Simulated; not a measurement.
# Os8Sc4, r2SCAN: a self-consistent calculation at fixed positions

Program: an electronic-structure code (development build), plane waves with its own PAW datasets. The cell is a known structure type with other elements put in, then strained and with its atoms displaced. It was generated, and needn't be a real material.

## Input

Lengths are in Å, energies in eV and positions fractional. Keys for the starting density, mixing and convergence are left out.

```yaml
crystal:
  lattice:
    - [5.223335, 0.001435, 0.003769]
    - [-2.610425, 4.507142, 0.021359]
    - [0.006143, 0.04375, 8.574358]
  atoms:
    - { symbol: Os, position: [0.001939, 0.008167, 0.999473] }
    - { symbol: Os, position: [0.999111, 0.004656, 0.506633] }
    - { symbol: Sc, position: [0.335872, 0.660408, 0.064026] }
    - { symbol: Sc, position: [0.659314, 0.325446, 0.566242] }
    - { symbol: Sc, position: [0.33344, 0.655967, 0.438431] }
    - { symbol: Sc, position: [0.650002, 0.325552, 0.937822] }
    - { symbol: Os, position: [0.830562, 0.662665, 0.249352] }
    - { symbol: Os, position: [0.159248, 0.839233, 0.754361] }
    - { symbol: Os, position: [0.33777, 0.157107, 0.245501] }
    - { symbol: Os, position: [0.167379, 0.332737, 0.746661] }
    - { symbol: Os, position: [0.825216, 0.160737, 0.252846] }
    - { symbol: Os, position: [0.6663, 0.824776, 0.75094] }
kpoints:
  mp_grid: { grid: [4, 4, 2], shift: [0.0, 0.0, 0.5] }
magnetization:
  spin_polarized: false
scf:
  occupations: { method: fermi_dirac }
  lower_state_search: "off"
hamiltonian:
  pseudopotentials: { kind: paw }
  xc: r2scan
basis:
  ecutwfc: 500
```

## Result

- Free energy: -99747.9476 eV per cell, -8312.3290 eV per atom (its zero depends on the PAW datasets)
- Energy extrapolated to zero smearing: -99747.7291 eV per cell
- Valence electrons: 172
- k-points at the start of the run: 16
- Spin: not polarised

Electrons near each atom are the smooth valence density's integral over a sphere (radii in Å: Os 1.40, Sc 1.40). The spheres may overlap, only waves up to 11 Å⁻¹ are summed, and the values aren't ionic charges.

| Atom | Electrons |
|---|---|
| Os 1 | 15.13 |
| Os 2 | 15.11 |
| Sc 3 | 9.54 |
| Sc 4 | 9.54 |
| Sc 5 | 9.53 |
| Sc 6 | 9.56 |
| Os 7 | 15.07 |
| Os 8 | 15.15 |
| Os 9 | 15.09 |
| Os 10 | 15.16 |
| Os 11 | 15.09 |
| Os 12 | 15.14 |

Long-wave Fourier components of the smooth valence density, as its integral over the cell times exp(-iG·r), in electrons:

| h k l | d, Å | Re | Im |
|---|---|---|---|
| 0 0 1 | 8.574 | 0.45 | 0.83 |
| 1 0 0 | 4.521 | 18.5 | 0.15 |
| 1 -1 0 | 4.519 | 21.9 | -0.29 |
| 0 1 0 | 4.508 | 20.8 | -1.34 |
| 0 0 2 | 4.287 | -25.3 | -1.43 |
| 1 0 1 | 4.009 | 9.33 | 0.77 |
| 0 1 1 | 4.007 | -8.54 | 0.39 |
| 1 -1 -1 | 4.004 | 9.33 | -4.08 |
| 1 -1 1 | 3.991 | -8.65 | 1.56 |
| 1 0 -1 | 3.988 | -10.7 | -2.16 |
| 0 1 -1 | 3.973 | 9.53 | 0.06 |
| 0 1 2 | 3.123 | -1.05 | -1.75 |
| 1 0 2 | 3.121 | -0.13 | -1.49 |
| 1 -1 -2 | 3.116 | 0.95 | 3.22 |

This state isn't known to be the ground state.
